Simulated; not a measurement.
# Tb2Al3Si2, PBE: a self-consistent calculation at fixed positions

Program: an electronic-structure code (development build), plane waves with its own PAW datasets. The cell is disordered. It was generated, and needn't be a real material.

## Input

Lengths are in Å, energies in eV and positions fractional. Keys for the starting density, mixing and convergence are left out.

```yaml
crystal:
  lattice:
    - [5.590999, -0.273855, -1.751285]
    - [-1.031447, 5.207225, 0.447473]
    - [-0.198894, 0.173744, 5.037884]
  atoms:
    - { symbol: Tb, position: [0.37311, 0.566817, 0.319511] }
    - { symbol: Tb, position: [0.000127, 0.668988, 0.651803] }
    - { symbol: Al, position: [0.624259, 0.52653, 0.927998] }
    - { symbol: Al, position: [0.50987, 0.001102, 0.690721] }
    - { symbol: Al, position: [0.217226, 0.211529, 0.799188] }
    - { symbol: Si, position: [0.17515, 0.020301, 0.246236] }
    - { symbol: Si, position: [0.749886, 0.975662, 0.185753] }
kpoints:
  mp_grid: { grid: [4, 4, 4], shift: [0.0, 0.5, 0.5] }
magnetization:
  spin_polarized: false
scf:
  occupations: { method: fermi_dirac }
  lower_state_search: "off"
hamiltonian:
  pseudopotentials: { kind: paw }
  xc: pbe
basis:
  ecutwfc: 420
```

## Result

- Free energy: -22761.1590 eV per cell, -3251.5941 eV per atom (its zero depends on the PAW datasets)
- Energy extrapolated to zero smearing: -22760.3856 eV per cell
- Valence electrons: 55
- k-points at the start of the run: 32
- Spin: not polarised

Electrons near each atom are the smooth valence density's integral over a sphere (radii in Å: Tb 1.40, Al 1.40, Si 1.40). The spheres may overlap, only waves up to 11 Å⁻¹ are summed, and the values aren't ionic charges.

| Atom | Electrons |
|---|---|
| Tb 1 | 17.07 |
| Tb 2 | 17.01 |
| Al 3 | 2.19 |
| Al 4 | 2.27 |
| Al 5 | 2.33 |
| Si 6 | 3.56 |
| Si 7 | 3.32 |

Long-wave Fourier components of the smooth valence density, as its integral over the cell times exp(-iG·r), in electrons:

| h k l | d, Å | Re | Im |
|---|---|---|---|
| 1 0 0 | 5.376 | 3.16 | -11.5 |
| 0 1 0 | 5.146 | -16.2 | 18.7 |
| 0 0 1 | 4.745 | -12.8 | -2.36 |
| 1 0 -1 | 4.301 | 4.19 | -12.9 |
| 1 -1 0 | 4.231 | 0.74 | 0.51 |
| 1 -1 -1 | 3.732 | -18.0 | 12.0 |
| 0 1 1 | 3.565 | 4.66 | -5.88 |
| 0 1 -1 | 3.416 | 11.8 | -12.0 |
| 1 1 0 | 3.355 | 4.88 | 14.7 |
| 1 0 1 | 3.101 | -10.9 | 20.3 |
| 1 1 -1 | 2.990 | 2.99 | 7.59 |
| 1 -1 1 | 2.787 | 19.3 | -6.97 |
| 2 0 -1 | 2.743 | -16.1 | -15.1 |
| 2 -1 -1 | 2.730 | 2.25 | 16.8 |

This state isn't known to be the ground state.
